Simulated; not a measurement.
# HoGe6Sn6, PBE +U: a self-consistent calculation at fixed positions

Program: an electronic-structure code (development build), plane waves with its own PAW datasets. The cell is a known structure type with other elements put in, then strained and with its atoms displaced. It was generated, and needn't be a real material.

## Input

Lengths are in Å, energies in eV and positions fractional. Keys for the starting density, mixing and convergence are left out.

```yaml
crystal:
  lattice:
    - [2.816642, 5.074285, 0.060665]
    - [-2.92008, 5.134006, -0.046437]
    - [0.171854, 0.013181, 9.260572]
  atoms:
    - { symbol: Ho, position: [0.982295, 0.060382, 0.005552], spin: 4.0 }
    - { symbol: Ge, position: [0.362273, 0.353792, 0.486394] }
    - { symbol: Ge, position: [0.623941, 0.669972, 0.48368] }
    - { symbol: Ge, position: [0.406872, 0.331956, 0.04134] }
    - { symbol: Ge, position: [0.658754, 0.661869, 0.024359] }
    - { symbol: Ge, position: [0.998883, 0.00749, 0.339253] }
    - { symbol: Ge, position: [0.991485, 0.016701, 0.654242] }
    - { symbol: Sn, position: [0.522939, 0.503601, 0.25257] }
    - { symbol: Sn, position: [0.508717, 0.0172, 0.273296] }
    - { symbol: Sn, position: [0.988531, 0.485375, 0.269283] }
    - { symbol: Sn, position: [0.041881, 0.499496, 0.762294] }
    - { symbol: Sn, position: [0.464265, 0.028424, 0.764719] }
    - { symbol: Sn, position: [0.492681, 0.51993, 0.765303] }
kpoints:
  mp_grid: { grid: [4, 4, 2], shift: [0.5, 0.0, 0.0] }
magnetization:
  spin_polarized: true
scf:
  occupations: { method: fermi_dirac }
hamiltonian:
  pseudopotentials: { kind: paw }
  xc: pbe
  hubbard:
    sites: [{ species: Ho, l: f, u_eff: 4.55 }]
    projectors: all-electron-ortho-atomic
basis:
  ecutwfc: 420
```

## Result

- Free energy: -73226.1102 eV per cell, -5632.7777 eV per atom (its zero depends on the PAW datasets)
- Energy extrapolated to zero smearing: -73226.0006 eV per cell
- Valence electrons: 189
- k-points at the start of the run: 16
- Spin: collinear
- Total spin moment of the cell: about 3.1 μB

Electrons near each atom are the smooth valence density's integral over a sphere (radii in Å: Ho 1.40, Ge 1.40, Sn 1.40). The spheres may overlap, only waves up to 11 Å⁻¹ are summed, and the values aren't ionic charges. The spin moments are the program's own, from other spheres that don't overlap.

| Atom | Electrons | Spin moment, μB |
|---|---|---|
| Ho 1 | 19.00 | 3.09 |
| Ge 2 | 12.92 | 0.00 |
| Ge 3 | 12.94 | 0.00 |
| Ge 4 | 13.08 | 0.00 |
| Ge 5 | 12.99 | 0.00 |
| Ge 6 | 12.80 | 0.01 |
| Ge 7 | 12.65 | 0.00 |
| Sn 8 | 12.75 | 0.00 |
| Sn 9 | 12.55 | 0.00 |
| Sn 10 | 12.52 | 0.00 |
| Sn 11 | 12.43 | 0.00 |
| Sn 12 | 12.41 | 0.00 |
| Sn 13 | 12.40 | 0.00 |

Eigenvalues of the Hubbard occupation matrices (spin up; spin down):

- Ho 1 4f: 0.99 0.99 1.00 1.00 1.00 1.00 1.00; 0.00 0.00 0.00 0.96 0.97 0.98 0.98

Long-wave Fourier components of the smooth valence density, as its integral over the cell times exp(-iG·r), in electrons:

| h k l | d, Å | Re | Im |
|---|---|---|---|
| 0 0 1 | 9.256 | 4.45 | -8.85 |
| 1 1 0 | 5.103 | 7.08 | -4.81 |
| 0 1 0 | 5.043 | -7.70 | -10.2 |
| 1 0 0 | 4.955 | -13.8 | 2.55 |
| 0 0 2 | 4.628 | -11.5 | 5.23 |
| 0 1 -1 | 4.487 | 4.72 | -8.68 |
| 1 1 1 | 4.475 | 3.20 | -2.46 |
| 1 1 -1 | 4.463 | 7.25 | -3.82 |
| 1 0 1 | 4.431 | 11.2 | 8.78 |
| 0 1 1 | 4.372 | 1.11 | -3.23 |
| 1 0 -1 | 4.308 | -4.64 | 1.04 |
| 0 1 -2 | 3.464 | 5.72 | -1.06 |
| 1 0 2 | 3.441 | -1.83 | 5.73 |
| 1 1 2 | 3.434 | 15.3 | -9.22 |

This state isn't known to be the ground state. An open f shell has many self-consistent states, and a run often ends in a higher one.
